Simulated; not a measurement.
# HfSnNi, r2SCAN +U: a self-consistent calculation at fixed positions

Program: an electronic-structure code (development build), plane waves with its own PAW datasets. The cell is a crystal's, with a point defect. It was generated, and needn't be a real material.

## Input

Lengths are in Å, energies in eV and positions fractional. Keys for the starting density, mixing and convergence are left out.

```yaml
crystal:
  lattice:
    - [0.000343, 3.066018, 3.067164]
    - [3.068058, -0.000644, 3.068151]
    - [3.066244, 3.06519, 0.001171]
  atoms:
    - { symbol: Hf, position: [0.532184, 0.485297, 0.502882] }
    - { symbol: Sn, position: [0.038441, 0.972315, 0.005146] }
    - { symbol: Ni, position: [0.238496, 0.209914, 0.290279] }
kpoints:
  mp_grid: { grid: [5, 5, 5], shift: [0.0, 0.0, 0.0] }
magnetization:
  spin_polarized: false
scf:
  occupations: { method: fermi_dirac }
  lower_state_search: "off"
hamiltonian:
  pseudopotentials: { kind: paw }
  xc: r2scan
  hubbard:
    projectors: all-electron-ortho-atomic
    sites: [{ species: Ni, l: d, u_eff: 3.83 }]
basis:
  ecutwfc: 500
```

## Result

- Free energy: -27616.9668 eV per cell, -9205.6556 eV per atom (its zero depends on the PAW datasets)
- Energy extrapolated to zero smearing: -27616.9620 eV per cell
- Valence electrons: 58
- k-points at the start of the run: 63
- Spin: not polarised

Electrons near each atom are the smooth valence density's integral over a sphere (radii in Å: Hf 1.40, Sn 1.40, Ni 1.38). The spheres may overlap, only waves up to 11 Å⁻¹ are summed, and the values aren't ionic charges.

| Atom | Electrons |
|---|---|
| Hf 1 | 23.92 |
| Sn 2 | 12.52 |
| Ni 3 | 18.12 |

Eigenvalues of the Hubbard occupation matrices (for one spin):

- Ni 3 3d: 0.88 0.89 0.89 0.91 0.92

Long-wave Fourier components of the smooth valence density, as its integral over the cell times exp(-iG·r), in electrons:

| h k l | d, Å | Re | Im |
|---|---|---|---|
| 0 1 0 | 3.542 | -6.14 | -14.4 |
| 1 1 1 | 3.541 | -10.7 | 16.2 |
| 1 0 0 | 3.541 | -8.57 | -13.1 |
| 0 0 1 | 3.540 | -13.5 | -14.3 |
| 1 1 0 | 3.067 | 12.6 | -6.92 |
| 0 1 1 | 3.067 | 11.9 | 2.50 |
| 1 0 1 | 3.066 | 11.5 | -3.60 |
| 1 2 1 | 2.170 | 29.6 | 3.51 |
| 1 -1 0 | 2.169 | 28.9 | -8.16 |
| 2 1 1 | 2.168 | 29.0 | -4.62 |
| 0 1 -1 | 2.168 | 28.6 | 8.06 |
| 1 0 -1 | 2.168 | 29.3 | -0.04 |
| 1 1 2 | 2.168 | 29.9 | -4.72 |
| 0 2 1 | 1.850 | -8.85 | 9.01 |

This state isn't known to be the ground state.
